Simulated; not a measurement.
# Al2W2O8, BLYP: a self-consistent calculation at fixed positions

Program: an electronic-structure code (development build), plane waves with its own PAW datasets. The cell is strained, with displaced atoms. It was generated, and needn't be a real material.

## Input

Lengths are in Å, energies in eV and positions fractional. Keys for the starting density, mixing and convergence are left out.

```yaml
crystal:
  lattice:
    - [4.400028, 2.822305, 0.019952]
    - [4.358284, -2.755947, -0.013811]
    - [0.172162, -0.025525, -4.530244]
  atoms:
    - { symbol: Al, position: [0.259969, 0.295595, 0.497774] }
    - { symbol: Al, position: [0.734044, 0.751309, 0.488008] }
    - { symbol: W, position: [0.739705, 0.282897, 0.989356] }
    - { symbol: W, position: [0.209309, 0.759946, 0.999546] }
    - { symbol: O, position: [0.418971, 0.863281, 0.653175] }
    - { symbol: O, position: [0.079852, 0.586254, 0.333149] }
    - { symbol: O, position: [0.61618, 0.156149, 0.312832] }
    - { symbol: O, position: [0.901024, 0.403654, 0.67562] }
    - { symbol: O, position: [0.140461, 0.085029, 0.236404] }
    - { symbol: O, position: [0.86068, 0.860019, 0.751313] }
    - { symbol: O, position: [0.342351, 0.379506, 0.831243] }
    - { symbol: O, position: [0.576311, 0.612058, 0.198967] }
kpoints:
  mp_grid: { grid: [4, 4, 4], shift: [0.0, 0.0, 0.0] }
magnetization:
  spin_polarized: false
scf:
  occupations: { method: fermi_dirac, width: 0.0654 }
  lower_state_search: "off"
hamiltonian:
  pseudopotentials: { kind: paw }
  xc: blyp
basis:
  ecutwfc: 420
```

## Result

- Free energy: -26458.7343 eV per cell, -2204.8945 eV per atom (its zero depends on the PAW datasets)
- Energy extrapolated to zero smearing: -26458.7308 eV per cell
- Valence electrons: 82
- k-points at the start of the run: 36
- Spin: not polarised

Electrons near each atom are the smooth valence density's integral over a sphere (radii in Å: Al 1.40, W 1.40, O 0.95). The spheres may overlap, only waves up to 11 Å⁻¹ are summed, and the values aren't ionic charges.

| Atom | Electrons |
|---|---|
| Al 1 | 5.30 |
| Al 2 | 5.77 |
| W 3 | 13.55 |
| W 4 | 13.14 |
| O 5 | 5.87 |
| O 6 | 6.07 |
| O 7 | 5.95 |
| O 8 | 5.96 |
| O 9 | 5.79 |
| O 10 | 5.88 |
| O 11 | 5.94 |
| O 12 | 5.98 |

Long-wave Fourier components of the smooth valence density, as its integral over the cell times exp(-iG·r), in electrons:

| h k l | d, Å | Re | Im |
|---|---|---|---|
| 1 0 0 | 4.737 | 1.28 | -0.21 |
| 0 1 0 | 4.671 | -4.22 | 0.78 |
| 0 0 1 | 4.530 | 11.9 | -0.11 |
| 1 1 0 | 4.376 | 13.0 | 0.73 |
| 0 1 1 | 3.302 | -4.24 | -1.82 |
| 1 0 1 | 3.291 | -2.74 | 0.11 |
| 1 0 -1 | 3.258 | 1.05 | -2.65 |
| 1 1 1 | 3.208 | 16.9 | -2.60 |
| 0 1 -1 | 3.204 | -0.38 | -0.81 |
| 1 1 -1 | 3.090 | 19.7 | 5.63 |
| 1 -1 0 | 2.789 | -12.1 | -3.00 |
| 2 1 0 | 2.602 | -2.13 | 3.53 |
| 1 2 0 | 2.569 | 1.95 | -1.77 |
| 1 -1 -1 | 2.388 | 3.16 | -2.94 |

This state isn't known to be the ground state.
